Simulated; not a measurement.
# SnSYb3, r2SCAN: a self-consistent calculation at fixed positions

Program: an electronic-structure code (development build), plane waves with its own PAW datasets. The cell is a known structure type with other elements put in, at an estimated volume. It was generated, and needn't be a real material.

## Input

Lengths are in Å, energies in eV and positions fractional. Keys for the starting density, mixing and convergence are left out.

```yaml
crystal:
  lattice:
    - [5.0390888, 0.0, 0.0]
    - [0.0, 5.0390888, 0.0]
    - [0.0, 0.0, 5.0390888]
  atoms:
    - { symbol: Sn, position: [0.0, 0.0, 0.0] }
    - { symbol: S, position: [0.5, 0.5, 0.5] }
    - { symbol: Yb, position: [0.0, 0.5, 0.5] }
    - { symbol: Yb, position: [0.5, 0.0, 0.5] }
    - { symbol: Yb, position: [0.5, 0.5, 0.0] }
kpoints:
  mp_grid: { grid: [4, 4, 4], shift: [0.0, 0.0, 0.0] }
magnetization:
  spin_polarized: false
scf:
  occupations: { method: fermi_dirac }
hamiltonian:
  pseudopotentials: { kind: paw }
  xc: r2scan
basis:
  ecutwfc: 500
```

## Result

- Free energy: -48367.9738 eV per cell, -9673.5948 eV per atom (its zero depends on the PAW datasets)
- Energy extrapolated to zero smearing: -48367.8903 eV per cell
- Valence electrons: 92
- k-points at the start of the run: 10
- Spin: not polarised

Electrons near each atom are the smooth valence density's integral over a sphere (radii in Å: Sn 1.40, S 1.32, Yb 1.40). The spheres may overlap, only waves up to 11 Å⁻¹ are summed, and the values aren't ionic charges.

| Atom | Electrons |
|---|---|
| Sn 1 | 12.21 |
| S 2 | 5.89 |
| Yb 3 | 22.17 |
| Yb 4 | 22.17 |
| Yb 5 | 22.17 |

Long-wave Fourier components of the smooth valence density, as its integral over the cell times exp(-iG·r), in electrons:

| h k l | d, Å | Re | Im |
|---|---|---|---|
| 0 0 1 | 5.039 | -13.6 | 0.00 |
| 0 1 0 | 5.039 | -13.6 | 0.00 |
| 1 0 0 | 5.039 | -13.6 | 0.00 |
| 0 1 1 | 3.563 | -5.15 | 0.00 |
| 0 1 -1 | 3.563 | -5.15 | 0.00 |
| 1 0 1 | 3.563 | -5.15 | 0.00 |
| 1 0 -1 | 3.563 | -5.15 | 0.00 |
| 1 1 0 | 3.563 | -5.15 | 0.00 |
| 1 -1 0 | 3.563 | -5.15 | 0.00 |
| 1 1 1 | 2.909 | 53.8 | 0.00 |
| 1 1 -1 | 2.909 | 53.8 | 0.00 |
| 1 -1 1 | 2.909 | 53.8 | 0.00 |
| 1 -1 -1 | 2.909 | 53.8 | 0.00 |
| 0 0 2 | 2.519 | 52.7 | 0.00 |

This state isn't known to be the ground state.
